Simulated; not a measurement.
# Br6Ge2, a composed functional: a self-consistent calculation at fixed positions

Program: an electronic-structure code (development build), plane waves with its own PAW datasets. The cell is a known structure type with other elements put in, then strained and with its atoms displaced. It was generated, and needn't be a real material.

## Input

Lengths are in Å, energies in eV and positions fractional. Keys for the starting density, mixing and convergence are left out.

```yaml
crystal:
  lattice:
    - [-0.018792, 7.338778, 0.068017]
    - [6.39468, -3.685766, -0.007774]
    - [-2.023695, 3.617677, -6.082244]
  atoms:
    - { symbol: Br, position: [0.742759, 0.991807, 0.990875] }
    - { symbol: Br, position: [0.262866, 0.003307, 0.002596] }
    - { symbol: Br, position: [0.300841, 0.166907, 0.555853] }
    - { symbol: Br, position: [0.685293, 0.824528, 0.450112] }
    - { symbol: Br, position: [0.179812, 0.556718, 0.20281] }
    - { symbol: Br, position: [0.813772, 0.441818, 0.807762] }
    - { symbol: Ge, position: [0.342587, 0.910633, 0.225721] }
    - { symbol: Ge, position: [0.663661, 0.085624, 0.766246] }
kpoints:
  mp_grid: { grid: [2, 2, 2], shift: [0, 0, 0] }
magnetization:
  spin_polarized: false
scf:
  occupations: { method: methfessel_paxton, width: 0.0403 }
hamiltonian:
  pseudopotentials: { kind: paw }
  xc:
    exchange: hjs_pbesol
    correlation: pbesol
    exx: { coeff: 0.205, omega: 0.207 }
basis:
  ecutwfc: 420
```

## Result

The hybrid ran on the mesh above. Its free energy and density were then corrected to a 3×3×3 mesh, by adding the change that a PBEsol run showed between the two meshes.

- Free energy: -25021.9310 eV per cell, -3127.7414 eV per atom (its zero depends on the PAW datasets)
- Valence electrons: 70
- k-points at the start of the run: 8
- Spin: not polarised

Electrons near each atom are the smooth valence density's integral over a sphere (radii in Å: Br 1.40, Ge 1.40). The spheres may overlap, only waves up to 11 Å⁻¹ are summed, and the values aren't ionic charges.

| Atom | Electrons |
|---|---|
| Br 1 | 6.14 |
| Br 2 | 6.14 |
| Br 3 | 6.12 |
| Br 4 | 6.16 |
| Br 5 | 6.14 |
| Br 6 | 6.14 |
| Ge 7 | 13.18 |
| Ge 8 | 13.23 |

Long-wave Fourier components of the smooth valence density, as its integral over the cell times exp(-iG·r), in electrons:

| h k l | d, Å | Re | Im |
|---|---|---|---|
| 0 0 1 | 6.107 | 7.37 | 0.39 |
| 0 1 0 | 6.056 | 27.0 | 0.50 |
| 1 0 0 | 6.016 | -13.3 | 0.15 |
| 1 -1 1 | 5.978 | -13.6 | 0.06 |
| 1 -1 0 | 5.291 | -22.3 | 0.67 |
| 0 1 -1 | 5.203 | -13.6 | -0.52 |
| 1 0 1 | 5.197 | -23.6 | 0.16 |
| 0 1 1 | 3.748 | 20.1 | 0.75 |
| 1 0 -1 | 3.730 | 24.1 | -0.28 |
| 1 -2 1 | 3.689 | -9.39 | 0.26 |
| 1 -1 2 | 3.679 | 23.1 | -0.11 |
| 1 1 0 | 3.674 | -9.07 | -0.53 |
| 2 -1 1 | 3.669 | 28.7 | 0.02 |
| 1 -1 -1 | 3.209 | -4.83 | -0.83 |

This state isn't known to be the ground state.
